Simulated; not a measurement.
# CoFe, PBEsol: a self-consistent calculation at fixed positions

Program: an electronic-structure code (development build), plane waves with its own PAW datasets. The cell is a known structure type with other elements put in, at an estimated volume, with no exact symmetry. It was generated, and needn't be a real material.

## Input

Lengths are in Å, energies in eV and positions fractional. Keys for the starting density, mixing and convergence are left out.

```yaml
crystal:
  lattice:
    - [2.48181246, 0.00568564, -0.08000104]
    - [-0.05792471, 2.55621589, 0.0212686]
    - [0.01489593, 0.07469223, 3.57353031]
  atoms:
    - { symbol: Co, position: [0.968667491, 0.983702272, 0.010801404], spin: 1.8, spin_axis: [0.0, 0.0, 1.0] }
    - { symbol: Fe, position: [0.525313682, 0.509696854, 0.514796587], spin: 2.4, spin_axis: [0.86603, 0.0, 0.5] }
kpoints:
  mp_grid: { grid: [7, 7, 5], shift: [0.0, 0.0, 0.0] }
magnetization:
  noncollinear: true
  spin_orbit: false
scf:
  occupations: { method: fermi_dirac }
hamiltonian:
  pseudopotentials: { kind: paw }
  xc: pbesol
basis:
  ecutwfc: 420
```

## Result

The moments were held by a constraint that the input above leaves out: spin_locking {"lock_directions": true}.

- Free energy: -9541.5662 eV per cell, -4770.7831 eV per atom (its zero depends on the PAW datasets)
- Energy extrapolated to zero smearing: -9541.5090 eV per cell
- Valence electrons: 33
- k-points at the start of the run: 123
- Spin: spinor wavefunctions
- Total spin moment of the cell: about (2.0, 0.0, 2.4) μB

Electrons near each atom are the smooth valence density's integral over a sphere (radii in Å: Co 1.39, Fe 1.40). The spheres may overlap, only waves up to 11 Å⁻¹ are summed, and the values aren't ionic charges. The spin moments are the program's own, under a smooth weight round each atom that overlaps its neighbours', so an atom can show some of a neighbour's spin and they needn't add up to the total.

| Atom | Electrons | Spin moment (x, y, z), μB |
|---|---|---|
| Co 1 | 17.00 | 0.03, 0.00, 1.30 |
| Fe 2 | 16.00 | 1.92, 0.00, 1.12 |

Long-wave Fourier components of the smooth valence density, as its integral over the cell times exp(-iG·r), in electrons:

| h k l | d, Å | Re | Im |
|---|---|---|---|
| 0 0 1 | 3.571 | 1.16 | 0.24 |
| 0 1 0 | 2.555 | 1.14 | 1.81 |
| 1 0 0 | 2.482 | 1.09 | 3.81 |
| 0 1 1 | 2.107 | 18.6 | -1.00 |
| 1 0 -1 | 2.065 | 18.0 | 1.99 |
| 0 1 -1 | 2.051 | 18.1 | 1.92 |
| 1 0 1 | 2.012 | 17.6 | -0.86 |
| 1 -1 0 | 1.798 | 16.0 | 0.09 |
| 0 0 2 | 1.786 | 15.8 | -2.53 |
| 1 1 0 | 1.763 | 15.2 | 0.91 |
| 1 -1 -1 | 1.633 | 1.05 | 1.29 |
| 1 1 1 | 1.581 | 1.26 | 3.68 |
| 1 -1 1 | 1.581 | 1.26 | 1.41 |
| 1 1 -1 | 1.581 | 0.70 | 3.50 |
